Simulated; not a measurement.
# Zr2Si4, PBE: a self-consistent calculation at fixed positions

Program: an electronic-structure code (development build), plane waves with its own PAW datasets. The cell matches entry 1010265 of the Crystallography Open Database, at 1.033 times its volume per atom.

## Input

Lengths are in Å, energies in eV and positions fractional. Keys for the starting density, mixing and convergence are left out.

```yaml
crystal:
  lattice:
    - [3.760873, 0.0, 0.0]
    - [1.880436, -7.385262, 0.0]
    - [0.0, 0.0, -3.710323]
  atoms:
    - { symbol: Zr, position: [0.106, 0.788, 0.75] }
    - { symbol: Zr, position: [0.894, 0.212, 0.25] }
    - { symbol: Si, position: [0.75, 0.5, 0.75] }
    - { symbol: Si, position: [0.25, 0.5, 0.25] }
    - { symbol: Si, position: [0.355, 0.29, 0.75] }
    - { symbol: Si, position: [0.645, 0.71, 0.25] }
kpoints:
  mp_grid: { grid: [5, 3, 5], shift: [0.5, 0.5, 0.5] }
magnetization:
  spin_polarized: false
scf:
  occupations: { method: cold, width: 0.1483 }
  lower_state_search: "off"
hamiltonian:
  pseudopotentials: { kind: paw }
  xc: pbe
basis:
  ecutwfc: 420
```

## Result

- Free energy: -10910.2356 eV per cell, -1818.3726 eV per atom (its zero depends on the PAW datasets)
- Energy extrapolated to zero smearing: -10910.2341 eV per cell
- Valence electrons: 40
- k-points at the start of the run: 24
- Spin: not polarised

Electrons near each atom are the smooth valence density's integral over a sphere (radii in Å: Zr 1.40, Si 1.40). The spheres may overlap, only waves up to 11 Å⁻¹ are summed, and the values aren't ionic charges.

| Atom | Electrons |
|---|---|
| Zr 1 | 10.19 |
| Zr 2 | 10.19 |
| Si 3 | 3.95 |
| Si 4 | 3.95 |
| Si 5 | 3.83 |
| Si 6 | 3.83 |

Long-wave Fourier components of the smooth valence density, as its integral over the cell times exp(-iG·r), in electrons:

| h k l | d, Å | Re | Im |
|---|---|---|---|
| 0 1 0 | 7.385 | -3.16 | 0.00 |
| 0 2 0 | 3.693 | -12.7 | 0.00 |
| 1 0 0 | 3.645 | 9.21 | 0.00 |
| 1 1 0 | 3.645 | 9.21 | 0.00 |
| 0 1 1 | 3.315 | -10.1 | 0.00 |
| 0 1 -1 | 3.315 | 10.1 | 0.00 |
| 1 2 0 | 2.989 | -3.11 | 0.00 |
| 1 -1 0 | 2.989 | -3.11 | 0.00 |
| 0 2 1 | 2.617 | -4.97 | 0.00 |
| 0 2 -1 | 2.617 | 4.97 | 0.00 |
| 1 0 1 | 2.600 | 5.78 | 0.00 |
| 1 0 -1 | 2.600 | -5.78 | 0.00 |
| 1 1 1 | 2.600 | -5.78 | 0.00 |
| 1 1 -1 | 2.600 | 5.78 | 0.00 |

This state isn't known to be the ground state.
